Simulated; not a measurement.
# Al2H8Na2, PBE: a self-consistent calculation at fixed positions

Program: an electronic-structure code (development build), plane waves with its own PAW datasets. The cell is strained, with displaced atoms. It was generated, and needn't be a real material.

## Input

Lengths are in Å, energies in eV and positions fractional. Keys for the starting density, mixing and convergence are left out.

```yaml
crystal:
  lattice:
    - [-0.025975, 5.061333, 0.007109]
    - [4.995321, -0.025975, -0.0327]
    - [2.520944, 2.509794, -5.550031]
  atoms:
    - { symbol: Al, position: [0.876063, 0.61401, 0.753681] }
    - { symbol: Al, position: [0.120977, 0.36808, 0.25613] }
    - { symbol: H, position: [0.646157, 0.316558, 0.911383] }
    - { symbol: H, position: [0.797221, 0.427052, 0.417448] }
    - { symbol: H, position: [0.912189, 0.786178, 0.915576] }
    - { symbol: H, position: [0.282829, 0.147585, 0.38709] }
    - { symbol: H, position: [0.350774, 0.682374, 0.091228] }
    - { symbol: H, position: [0.184328, 0.569541, 0.571845] }
    - { symbol: H, position: [0.088104, 0.22027, 0.088886] }
    - { symbol: H, position: [0.742444, 0.852208, 0.585212] }
    - { symbol: Na, position: [0.387689, 0.151546, 0.74095] }
    - { symbol: Na, position: [0.635131, 0.857121, 0.231042] }
kpoints:
  mp_grid: { grid: [4, 4, 3], shift: [0.5, 0.5, 0.0] }
magnetization:
  spin_polarized: false
scf:
  occupations: { method: fermi_dirac }
  lower_state_search: "off"
hamiltonian:
  pseudopotentials: { kind: paw }
  xc: pbe
basis:
  ecutwfc: 420
```

## Result

- Free energy: -4176.2294 eV per cell, -348.0191 eV per atom (its zero depends on the PAW datasets)
- Energy extrapolated to zero smearing: -4176.2294 eV per cell
- Valence electrons: 32
- k-points at the start of the run: 24
- Spin: not polarised

Electrons near each atom are the smooth valence density's integral over a sphere (radii in Å: Al 1.40, H 0.66, Na 1.40). The spheres may overlap, only waves up to 11 Å⁻¹ are summed, and the values aren't ionic charges.

| Atom | Electrons |
|---|---|
| Al 1 | 2.47 |
| Al 2 | 2.51 |
| H 3 | 0.72 |
| H 4 | 0.69 |
| H 5 | 0.69 |
| H 6 | 0.72 |
| H 7 | 0.70 |
| H 8 | 0.69 |
| H 9 | 0.71 |
| H 10 | 0.70 |
| Na 11 | 8.21 |
| Na 12 | 8.22 |

Long-wave Fourier components of the smooth valence density, as the integral over the cell of the density times exp(-iG·r), in electrons:

| h k l | d, Å | Re | Im |
|---|---|---|---|
| 0 0 1 | 5.537 | 0.49 | -0.20 |
| 1 0 0 | 4.608 | -7.89 | 0.84 |
| 1 0 1 | 4.598 | 6.75 | 0.20 |
| 0 1 1 | 4.576 | 9.38 | 0.62 |
| 0 1 0 | 4.531 | 6.19 | -0.38 |
| 1 -1 0 | 3.574 | 2.20 | -0.23 |
| 1 1 1 | 3.537 | -2.82 | -0.01 |
| 1 -1 -1 | 3.018 | -13.8 | 1.85 |
| 1 1 2 | 2.991 | 14.3 | 1.30 |
| 0 1 2 | 2.987 | -5.50 | -0.79 |
| 1 -1 1 | 2.987 | 14.6 | 0.56 |
| 1 0 -1 | 2.986 | -7.46 | 1.37 |
| 1 0 2 | 2.978 | 8.18 | 1.10 |
| 1 1 0 | 2.971 | -14.1 | 1.38 |

This state isn't known to be the ground state.
